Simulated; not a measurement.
# NiAu2, PBEsol +U with spin-orbit coupling: a self-consistent calculation at fixed positions

Program: an electronic-structure code (development build), plane waves with its own PAW datasets. The cell is a known structure type with other elements put in, at an estimated volume. It was generated, and needn't be a real material.

## Input

Lengths are in Å, energies in eV and positions fractional. Keys for the starting density, mixing and convergence are left out.

```yaml
crystal:
  lattice:
    - [3.243462, 0.0, 0.0]
    - [-1.621731, 0.936304, 5.282224]
    - [-1.621731, -2.808922, 0.0]
  atoms:
    - { symbol: Ni, position: [0.0, 0.0, 0.0] }
    - { symbol: Au, position: [0.17826, 0.7674, 0.58913] }
    - { symbol: Au, position: [0.82174, 0.2326, 0.41087] }
kpoints:
  mp_grid: { grid: [7, 4, 6], shift: [0.0, 0.0, 0.0] }
magnetization:
  noncollinear: true
  spin_orbit: true
scf:
  occupations: { method: fermi_dirac }
hamiltonian:
  pseudopotentials: { kind: paw_fr }
  xc: pbesol
  hubbard:
    projectors: all-electron-ortho-atomic
    sites: [{ species: Au, l: d, u_eff: 2.44 }]
basis:
  ecutwfc: 420
```

## Result

- Free energy: -31888.6549 eV per cell, -10629.5516 eV per atom (its zero depends on the PAW datasets)
- Energy extrapolated to zero smearing: -31888.6064 eV per cell
- Valence electrons: 56
- k-points at the start of the run: 86
- Spin: spinor wavefunctions, with every site's spin moment under 0.01 μB

Electrons near each atom are the smooth valence density's integral over a sphere (radii in Å: Ni 1.38, Au 1.40). The spheres may overlap, only waves up to 11 Å⁻¹ are summed, and the values aren't ionic charges.

| Atom | Electrons |
|---|---|
| Ni 1 | 19.20 |
| Au 2 | 18.17 |
| Au 3 | 18.17 |

Eigenvalues of the Hubbard occupation matrices (spin and orbital together):

- Au 2 5d: 0.95 0.95 0.95 0.95 0.98 0.98 0.99 0.99 0.99 0.99
- Au 3 5d: 0.95 0.95 0.95 0.95 0.98 0.98 0.99 0.99 0.99 0.99

Long-wave Fourier components of the smooth valence density, as its integral over the cell times exp(-iG·r), in electrons:

| h k l | d, Å | Re | Im |
|---|---|---|---|
| 0 1 0 | 5.282 | 19.8 | 0.00 |
| 0 0 1 | 2.766 | -5.26 | 0.00 |
| 1 0 -1 | 2.766 | -5.26 | 0.00 |
| 1 -1 0 | 2.766 | -5.26 | 0.00 |
| 0 1 -1 | 2.647 | 21.7 | 0.00 |
| 1 0 0 | 2.647 | 21.7 | 0.00 |
| 1 -1 -1 | 2.647 | 21.7 | 0.00 |
| 0 2 0 | 2.641 | -7.34 | 0.00 |
| 0 1 1 | 2.291 | 0.79 | 0.00 |
| 1 1 -1 | 2.291 | 0.79 | 0.00 |
| 1 -2 0 | 2.291 | 0.79 | 0.00 |
| 0 2 -1 | 2.102 | 25.3 | 0.00 |
| 1 1 0 | 2.102 | 25.3 | 0.00 |
| 1 -2 -1 | 2.102 | 25.3 | 0.00 |

This state isn't known to be the ground state.
